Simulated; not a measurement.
# H4I6O2K2, r2SCAN: a self-consistent calculation at fixed positions

Program: an electronic-structure code (development build), plane waves with its own PAW datasets. The cell is strained, with displaced atoms. It was generated, and needn't be a real material.

## Input

Lengths are in Å, energies in eV and positions fractional. Keys for the starting density, mixing and convergence are left out.

```yaml
crystal:
  lattice:
    - [4.628263, -0.016536, -0.032807]
    - [-0.035891, 10.08901, 0.065378]
    - [0.255003, 0.055132, 8.659872]
  atoms:
    - { symbol: H, position: [0.383361, 0.792256, 0.371422] }
    - { symbol: H, position: [0.887954, 0.207748, 0.871269] }
    - { symbol: H, position: [0.378498, 0.649517, 0.33841] }
    - { symbol: H, position: [0.878262, 0.35065, 0.839788] }
    - { symbol: I, position: [0.385463, 0.031782, 0.998539] }
    - { symbol: I, position: [0.890713, 0.969297, 0.500765] }
    - { symbol: O, position: [0.397804, 0.733684, 0.291547] }
    - { symbol: O, position: [0.89444, 0.268289, 0.789093] }
    - { symbol: I, position: [0.925129, 0.455529, 0.405444] }
    - { symbol: I, position: [0.431796, 0.545753, 0.903918] }
    - { symbol: K, position: [0.903361, 0.762527, 0.121333] }
    - { symbol: K, position: [0.403708, 0.236259, 0.622773] }
    - { symbol: I, position: [0.16608, 0.244279, 0.201034] }
    - { symbol: I, position: [0.659338, 0.755098, 0.699045] }
kpoints:
  mp_grid: { grid: [4, 2, 2], shift: [0.0, 0.5, 0.5] }
magnetization:
  spin_polarized: false
scf:
  occupations: { method: cold, width: 0.0765 }
  lower_state_search: "off"
hamiltonian:
  pseudopotentials: { kind: paw }
  xc: r2scan
basis:
  ecutwfc: 500
```

## Result

- Free energy: -49461.9617 eV per cell, -3532.9973 eV per atom (its zero depends on the PAW datasets)
- Energy extrapolated to zero smearing: -49461.9617 eV per cell
- Valence electrons: 136
- k-points at the start of the run: 8
- Spin: not polarised

Electrons near each atom are the smooth valence density's integral over a sphere (radii in Å: H 0.66, I 1.40, O 0.95, K 1.40). The spheres may overlap, only waves up to 11 Å⁻¹ are summed, and the values aren't ionic charges.

| Atom | Electrons |
|---|---|
| H 1 | 1.19 |
| H 2 | 1.15 |
| H 3 | 1.12 |
| H 4 | 1.10 |
| I 5 | 15.06 |
| I 6 | 15.07 |
| O 7 | 6.09 |
| O 8 | 6.06 |
| I 9 | 15.06 |
| I 10 | 15.07 |
| K 11 | 7.81 |
| K 12 | 7.81 |
| I 13 | 14.97 |
| I 14 | 14.99 |

Long-wave Fourier components of the smooth valence density, as the integral over the cell of the density times exp(-iG·r), in electrons:

| h k l | d, Å | Re | Im |
|---|---|---|---|
| 0 1 0 | 10.088 | 1.26 | 0.03 |
| 0 0 1 | 8.661 | -0.32 | 0.36 |
| 0 1 1 | 6.614 | -9.32 | -1.81 |
| 0 1 -1 | 6.530 | 9.35 | -1.87 |
| 0 2 0 | 5.044 | -4.70 | -0.44 |
| 1 0 0 | 4.627 | -0.50 | -0.03 |
| 0 2 1 | 4.383 | 4.87 | -19.5 |
| 0 2 -1 | 4.335 | -4.90 | -19.8 |
| 0 0 2 | 4.330 | 4.89 | 3.79 |
| 1 -1 0 | 4.218 | 21.4 | 14.5 |
| 1 1 0 | 4.194 | -20.5 | -16.2 |
| 1 0 1 | 4.120 | -39.8 | -46.9 |
| 1 0 -1 | 4.044 | -6.62 | -1.31 |
| 0 1 2 | 3.998 | 16.3 | -24.2 |

This state isn't known to be the ground state.
